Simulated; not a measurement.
# Eu4Tl4C3Mo2Ho2, a composed functional: a self-consistent calculation at fixed positions

Program: an electronic-structure code (development build), plane waves with its own PAW datasets. The cell is a stack of two films. It was generated, and needn't be a real material.

## Input

Lengths are in Å, energies in eV and positions fractional. Keys for the starting density, mixing and convergence are left out.

```yaml
crystal:
  lattice:
    - [3.67916, -0.014909, 0.03255]
    - [-0.023059, 5.720862, -0.012738]
    - [0.157909, -0.039953, 17.989848]
  atoms:
    - { symbol: Eu, position: [0.616103, 0.957378, 0.084879] }
    - { symbol: Eu, position: [0.626934, 0.436947, 0.258212] }
    - { symbol: Eu, position: [0.613814, 0.950873, 0.429837] }
    - { symbol: Eu, position: [0.628885, 0.43726, 0.601625] }
    - { symbol: Tl, position: [0.142115, 0.456407, 0.085891] }
    - { symbol: Tl, position: [0.119048, 0.953675, 0.26011] }
    - { symbol: Tl, position: [0.142949, 0.459562, 0.427093] }
    - { symbol: Tl, position: [0.1249, 0.948927, 0.603062] }
    - { symbol: C, position: [0.541883, 0.895341, 0.946601] }
    - { symbol: C, position: [0.018705, 0.446786, 0.951135] }
    - { symbol: C, position: [0.06166, 0.985976, 0.812584] }
    - { symbol: Mo, position: [0.038708, 0.770629, 0.892505] }
    - { symbol: Mo, position: [0.037912, 0.208472, 0.726234] }
    - { symbol: Ho, position: [0.529766, 0.73394, 0.750315] }
    - { symbol: Ho, position: [0.545004, 0.23038, 0.870424] }
kpoints:
  mp_grid: { grid: [5, 3, 1], shift: [0.5, 0.0, 0.0] }
magnetization:
  spin_polarized: false
scf:
  occupations: { method: fermi_dirac, width: 0.0306 }
  lower_state_search: "off"
hamiltonian:
  pseudopotentials: { kind: paw }
  xc: { exchange: slater, correlation: none }
basis:
  ecutwfc: 420
```

## Result

- Free energy: -109207.7342 eV per cell, -7280.5156 eV per atom (its zero depends on the PAW datasets)
- Energy extrapolated to zero smearing: -109207.2710 eV per cell
- Valence electrons: 202
- k-points at the start of the run: 8
- Spin: not polarised

Electrons near each atom are the smooth valence density's integral over a sphere (radii in Å: Eu 1.40, Tl 1.40, C 1.06, Mo 1.40, Ho 1.40). The spheres may overlap, only waves up to 11 Å⁻¹ are summed, and the values aren't ionic charges.

| Atom | Electrons |
|---|---|
| Eu 1 | 14.67 |
| Eu 2 | 14.65 |
| Eu 3 | 14.65 |
| Eu 4 | 14.74 |
| Tl 5 | 11.28 |
| Tl 6 | 11.29 |
| Tl 7 | 11.30 |
| Tl 8 | 11.41 |
| C 9 | 3.55 |
| C 10 | 3.35 |
| C 11 | 3.97 |
| Mo 12 | 12.93 |
| Mo 13 | 12.60 |
| Ho 14 | 18.97 |
| Ho 15 | 19.03 |

Long-wave Fourier components of the smooth valence density, as its integral over the cell times exp(-iG·r), in electrons:

| h k l | d, Å | Re | Im |
|---|---|---|---|
| 0 0 1 | 17.988 | 5.50 | 24.6 |
| 0 0 2 | 8.994 | -16.3 | 9.78 |
| 0 0 3 | 5.996 | -6.92 | -3.41 |
| 0 1 0 | 5.721 | 8.62 | -0.45 |
| 0 1 -1 | 5.458 | 7.06 | -4.83 |
| 0 1 1 | 5.445 | 3.63 | 5.45 |
| 0 1 -2 | 4.837 | 1.15 | -6.89 |
| 0 1 2 | 4.817 | 2.21 | 6.42 |
| 0 0 4 | 4.497 | -12.8 | -2.71 |
| 0 1 -3 | 4.148 | -20.0 | 12.5 |
| 0 1 3 | 4.130 | 8.05 | -7.27 |
| 1 0 0 | 3.679 | -19.0 | 8.26 |
| 1 0 1 | 3.617 | -1.61 | -5.65 |
| 0 0 5 | 3.598 | -12.8 | -31.4 |

This state isn't known to be the ground state.
